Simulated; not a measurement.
# N6Ge3Li6, r2SCAN: a self-consistent calculation at fixed positions

Program: an electronic-structure code (development build), plane waves with its own PAW datasets. The cell is a known structure type with other elements put in, at an estimated volume. It was generated, and needn't be a real material.

## Input

Lengths are in Å, energies in eV and positions fractional. Keys for the starting density, mixing and convergence are left out.

```yaml
crystal:
  lattice:
    - [3.008664, 5.211158, 0.0]
    - [-3.008664, 5.211158, 0.0]
    - [0.0, 0.0, 5.216961]
  atoms:
    - { symbol: "N", position: [0.34, 0.67, 0.27] }
    - { symbol: "N", position: [0.99, 0.34, 0.27] }
    - { symbol: "N", position: [0.67, 0.99, 0.27] }
    - { symbol: "N", position: [0.66, 0.33, 0.73] }
    - { symbol: "N", position: [0.01, 0.66, 0.73] }
    - { symbol: "N", position: [0.33, 0.01, 0.73] }
    - { symbol: Ge, position: [0.0, 0.0, 0.0] }
    - { symbol: Ge, position: [0.3333, 0.3334, 0.02] }
    - { symbol: Ge, position: [0.6667, 0.6666, 0.98] }
    - { symbol: Li, position: [0.35, 0.68, 0.63] }
    - { symbol: Li, position: [0.97, 0.35, 0.63] }
    - { symbol: Li, position: [0.68, 0.97, 0.63] }
    - { symbol: Li, position: [0.65, 0.32, 0.37] }
    - { symbol: Li, position: [0.03, 0.65, 0.37] }
    - { symbol: Li, position: [0.32, 0.03, 0.37] }
kpoints:
  mp_grid: { grid: [4, 4, 4], shift: [0.0, 0.0, 0.0] }
magnetization:
  spin_polarized: false
scf:
  occupations: { method: fermi_dirac }
  lower_state_search: "off"
hamiltonian:
  pseudopotentials: { kind: paw }
  xc: r2scan
basis:
  ecutwfc: 500
```

## Result

- Free energy: -16444.9487 eV per cell, -1096.3299 eV per atom (its zero depends on the PAW datasets)
- Energy extrapolated to zero smearing: -16444.9376 eV per cell
- Valence electrons: 90
- k-points at the start of the run: 36
- Spin: not polarised

Electrons near each atom are the smooth valence density's integral over a sphere (radii in Å: N 1.02, Ge 1.40, Li 1.40). The spheres may overlap, only waves up to 11 Å⁻¹ are summed, and the values aren't ionic charges.

| Atom | Electrons |
|---|---|
| N 1 | 4.62 |
| N 2 | 4.62 |
| N 3 | 4.62 |
| N 4 | 4.62 |
| N 5 | 4.62 |
| N 6 | 4.62 |
| Ge 7 | 12.40 |
| Ge 8 | 12.45 |
| Ge 9 | 12.45 |
| Li 10 | 3.75 |
| Li 11 | 3.75 |
| Li 12 | 3.75 |
| Li 13 | 3.75 |
| Li 14 | 3.75 |
| Li 15 | 3.75 |

Long-wave Fourier components of the smooth valence density, as its integral over the cell times exp(-iG·r), in electrons:

| h k l | d, Å | Re | Im |
|---|---|---|---|
| 0 0 1 | 5.217 | 22.2 | 0.00 |
| 0 1 0 | 5.211 | -0.34 | 0.00 |
| 1 0 0 | 5.211 | -0.33 | 0.00 |
| 1 1 0 | 5.211 | -0.33 | 0.00 |
| 0 1 1 | 3.687 | -2.23 | 0.00 |
| 0 1 -1 | 3.687 | 2.59 | 0.00 |
| 1 0 1 | 3.687 | -2.22 | 0.00 |
| 1 0 -1 | 3.687 | 2.61 | 0.00 |
| 1 1 1 | 3.687 | 2.61 | 0.00 |
| 1 1 -1 | 3.687 | -2.22 | 0.00 |
| 1 -1 0 | 3.009 | 12.8 | 0.00 |
| 1 2 0 | 3.009 | 12.8 | 0.00 |
| 2 1 0 | 3.009 | 12.8 | 0.00 |
| 0 0 2 | 2.608 | 7.84 | 0.00 |

This state isn't known to be the ground state.
